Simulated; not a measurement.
# Ho2O2Br2, PBE0: a self-consistent calculation at fixed positions

Program: an electronic-structure code (development build), plane waves with its own PAW datasets. The cell is a known structure type with other elements put in, at an estimated volume. It was generated, and needn't be a real material.

## Input

Lengths are in Å, energies in eV and positions fractional. Keys for the starting density, mixing and convergence are left out.

```yaml
crystal:
  lattice:
    - [3.876879, 0.0, 0.0]
    - [0.0, 3.876879, 0.0]
    - [0.0, 0.0, 7.353234]
  atoms:
    - { symbol: Ho, position: [0.0, 0.5, 0.16] }
    - { symbol: Ho, position: [0.5, 0.0, 0.84] }
    - { symbol: O, position: [0.0, 0.0, 0.0] }
    - { symbol: O, position: [0.5, 0.5, 0.0] }
    - { symbol: Br, position: [0.0, 0.5, 0.64] }
    - { symbol: Br, position: [0.5, 0.0, 0.36] }
kpoints:
  mp_grid: { grid: [3, 3, 1], shift: [0, 0, 0] }
magnetization:
  spin_polarized: false
scf:
  occupations: { method: cold, width: 0.0715 }
hamiltonian:
  pseudopotentials: { kind: paw }
  xc: pbe0
basis:
  ecutwfc: 420
```

## Result

The hybrid ran on the mesh above. Its free energy and density were then corrected to a 5×5×3 mesh, by adding the change that a PBE run showed between the two meshes.

- Free energy: -29342.8332 eV per cell, -4890.4722 eV per atom (its zero depends on the PAW datasets)
- Valence electrons: 68
- Spin: not polarised

Electrons near each atom are the smooth valence density's integral over a sphere (radii in Å: Ho 1.40, O 0.95, Br 1.40). The spheres may overlap, only waves up to 11 Å⁻¹ are summed, and the values aren't ionic charges.

| Atom | Electrons |
|---|---|
| Ho 1 | 18.81 |
| Ho 2 | 18.81 |
| O 3 | 5.77 |
| O 4 | 5.77 |
| Br 5 | 6.18 |
| Br 6 | 6.18 |

Long-wave Fourier components of the smooth valence density, as its integral over the cell times exp(-iG·r), in electrons:

| h k l | d, Å | Re | Im |
|---|---|---|---|
| 0 0 1 | 7.353 | 24.3 | 0.00 |
| 0 0 2 | 3.677 | -4.07 | 0.00 |
| 0 1 1 | 3.429 | 0.00 | 19.0 |
| 0 1 -1 | 3.429 | 0.00 | -19.0 |
| 1 0 1 | 3.429 | 0.00 | -19.0 |
| 1 0 -1 | 3.429 | 0.00 | 19.0 |
| 1 1 0 | 2.741 | -21.3 | 0.01 |
| 1 -1 0 | 2.741 | -21.3 | 0.01 |
| 0 1 2 | 2.668 | 0.00 | 26.8 |
| 0 1 -2 | 2.668 | 0.00 | -26.7 |
| 1 0 2 | 2.668 | -0.01 | -26.8 |
| 1 0 -2 | 2.668 | 0.01 | 26.8 |
| 1 1 1 | 2.569 | -2.05 | 0.02 |
| 1 1 -1 | 2.569 | -2.06 | 0.00 |

This state isn't known to be the ground state.
